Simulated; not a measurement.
# S8Lu4Cu3Pt, r2SCAN +U: a self-consistent calculation at fixed positions

Program: an electronic-structure code (development build), plane waves with its own PAW datasets. The cell is a crystal's, with a point defect. It was generated, and needn't be a real material.

## Input

Lengths are in Å, energies in eV and positions fractional. Keys for the starting density, mixing and convergence are left out.

```yaml
crystal:
  lattice:
    - [13.379304, 0.002236, 0.053112]
    - [0.000665, 3.952539, -0.029807]
    - [0.025209, -0.047578, 6.372695]
  atoms:
    - { symbol: S, position: [0.464446, 0.260637, 0.758063] }
    - { symbol: S, position: [0.038285, 0.762364, 0.258449] }
    - { symbol: S, position: [0.961248, 0.248365, 0.73576] }
    - { symbol: S, position: [0.539111, 0.756157, 0.229349] }
    - { symbol: S, position: [0.290185, 0.254086, 0.231565] }
    - { symbol: S, position: [0.205149, 0.770181, 0.719054] }
    - { symbol: S, position: [0.792399, 0.249198, 0.276498] }
    - { symbol: S, position: [0.708796, 0.756758, 0.770046] }
    - { symbol: Lu, position: [0.133752, 0.25551, 0.495116] }
    - { symbol: Lu, position: [0.35968, 0.755393, 0.983228] }
    - { symbol: Lu, position: [0.631393, 0.241298, 0.001445] }
    - { symbol: Lu, position: [0.865248, 0.756356, 0.504772] }
    - { symbol: Cu, position: [0.442677, 0.273663, 0.391268] }
    - { symbol: Cu, position: [0.057608, 0.739028, 0.887476] }
    - { symbol: Pt, position: [0.944346, 0.259626, 0.095215] }
    - { symbol: Cu, position: [0.549432, 0.746853, 0.601462] }
kpoints:
  mp_grid: { grid: [2, 5, 3], shift: [0.5, 0.5, 0.0] }
magnetization:
  spin_polarized: false
scf:
  occupations: { method: gaussian, width: 0.0669 }
  lower_state_search: "off"
hamiltonian:
  pseudopotentials: { kind: paw }
  xc: r2scan
  hubbard: { projectors: atomic, sites: [{ species: Cu, l: d, u_eff: 6.54 }] }
total_charge: 2
basis:
  ecutwfc: 500
```

## Result

- Free energy: -98692.0757 eV per cell, -6168.2547 eV per atom (its zero depends on the PAW datasets)
- Energy extrapolated to zero smearing: -98692.0587 eV per cell
- Valence electrons: 221
- k-points at the start of the run: 15
- Spin: not polarised

Electrons near each atom are the smooth valence density's integral over a sphere (radii in Å: S 1.32, Lu 1.40, Cu 1.40, Pt 1.40). The spheres may overlap, only waves up to 11 Å⁻¹ are summed, and the values aren't ionic charges.

| Atom | Electrons |
|---|---|
| S 1 | 5.40 |
| S 2 | 5.35 |
| S 3 | 5.50 |
| S 4 | 5.37 |
| S 5 | 5.38 |
| S 6 | 5.44 |
| S 7 | 5.42 |
| S 8 | 5.37 |
| Lu 9 | 22.77 |
| Lu 10 | 22.66 |
| Lu 11 | 22.72 |
| Lu 12 | 22.76 |
| Cu 13 | 18.46 |
| Cu 14 | 18.55 |
| Pt 15 | 16.92 |
| Cu 16 | 18.44 |

Eigenvalues of the Hubbard occupation matrices (for one spin):

- Cu 13 3d: 0.98 0.98 0.99 0.99 0.99
- Cu 14 3d: 0.98 0.99 0.99 0.99 0.99
- Cu 16 3d: 0.98 0.99 0.99 0.99 0.99

Long-wave Fourier components of the smooth valence density, as its integral over the cell times exp(-iG·r), in electrons:

| h k l | d, Å | Re | Im |
|---|---|---|---|
| 1 0 0 | 13.379 | -0.91 | -2.16 |
| 2 0 0 | 6.689 | 42.4 | -0.88 |
| 0 0 1 | 6.372 | -1.93 | 4.16 |
| 1 0 1 | 5.771 | -9.06 | 1.14 |
| 1 0 -1 | 5.735 | -10.2 | -1.94 |
| 2 0 1 | 4.632 | 20.2 | -0.28 |
| 2 0 -1 | 4.596 | -24.9 | -4.17 |
| 3 0 0 | 4.460 | -2.95 | -1.04 |
| 0 1 0 | 3.952 | -1.97 | 3.16 |
| 1 1 0 | 3.791 | -0.07 | 5.16 |
| 1 -1 0 | 3.790 | 0.53 | -1.07 |
| 3 0 1 | 3.667 | 86.7 | 3.76 |
| 3 0 -1 | 3.640 | 87.1 | 0.41 |
| 2 1 0 | 3.403 | -27.2 | 0.41 |

This state isn't known to be the ground state.
